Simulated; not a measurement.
# F2Mo, r2SCAN +U with spin-orbit coupling: a self-consistent calculation at fixed positions

Program: an electronic-structure code (development build), plane waves with its own PAW datasets. The cell is a crystal's, with a point defect. It was generated, and needn't be a real material.

## Input

Lengths are in Å, energies in eV and positions fractional. Keys for the starting density, mixing and convergence are left out.

```yaml
crystal:
  lattice:
    - [3.666452, -0.002102, 0.008757]
    - [-0.002102, 3.748969, -0.057235]
    - [0.008757, -0.057235, 3.85457]
  atoms:
    - { symbol: F, position: [0.466864, 0.97998, 0.00872] }
    - { symbol: F, position: [0.997527, 0.998518, 0.482592] }
    - { symbol: Mo, position: [0.02177, 0.001891, 0.007909], spin: 2, spin_axis: [0.00227, -0.01485, 0.99989] }
kpoints:
  mp_grid: { grid: [5, 5, 5], shift: [0.0, 0.0, 0.0] }
magnetization:
  noncollinear: true
  spin_orbit: true
scf:
  occupations: { method: gaussian, width: 0.0144 }
hamiltonian:
  pseudopotentials: { kind: paw_fr }
  xc: r2scan
  hubbard:
    projectors: all-electron-ortho-atomic
    sites: [{ species: Mo, l: d, u_eff: 3.35 }]
basis:
  ecutwfc: 500
```

## Result

- Free energy: -6575.9555 eV per cell, -2191.9852 eV per atom (its zero depends on the PAW datasets)
- Energy extrapolated to zero smearing: -6575.9553 eV per cell
- Valence electrons: 28
- k-points at the start of the run: 125
- Spin: spinor wavefunctions
- Total spin moment of the cell: about (0.0, -0.1, 3.9) μB

Electrons near each atom are the smooth valence density's integral over a sphere (radii in Å: F 0.96, Mo 1.40). The spheres may overlap, only waves up to 11 Å⁻¹ are summed, and the values aren't ionic charges. The spin moments are the program's own, under a smooth weight round each atom that overlaps its neighbours', so an atom can show some of a neighbour's spin and they needn't add up to the total.

| Atom | Electrons | Spin moment (x, y, z), μB |
|---|---|---|
| F 1 | 7.11 | 0.00, -0.01, 0.71 |
| F 2 | 6.91 | 0.00, -0.01, 0.51 |
| Mo 3 | 14.03 | 0.01, -0.04, 2.48 |

Eigenvalues of the Hubbard occupation matrices (spin and orbital together):

- Mo 3 4d: 0.06 0.08 0.09 0.12 0.24 0.26 0.80 0.95 0.99 0.99

Long-wave Fourier components of the smooth valence density, as its integral over the cell times exp(-iG·r), in electrons:

| h k l | d, Å | Re | Im |
|---|---|---|---|
| 0 0 1 | 3.853 | 9.49 | -1.46 |
| 0 1 0 | 3.748 | 21.2 | 0.69 |
| 1 0 0 | 3.666 | 9.27 | -2.36 |
| 0 1 -1 | 2.728 | 6.92 | 1.72 |
| 1 0 1 | 2.662 | -3.38 | -2.70 |
| 1 0 -1 | 2.650 | -3.18 | -1.44 |
| 0 1 1 | 2.647 | 6.76 | -0.67 |
| 1 -1 0 | 2.622 | 6.64 | -1.21 |
| 1 1 0 | 2.619 | 6.87 | -2.54 |
| 1 -1 1 | 2.193 | -3.60 | -1.56 |
| 1 1 -1 | 2.184 | -3.23 | -1.83 |
| 1 1 1 | 2.149 | -3.45 | -2.81 |
| 1 -1 -1 | 2.144 | -3.50 | -0.53 |
| 0 0 2 | 1.927 | 11.9 | 0.02 |

This state isn't known to be the ground state.
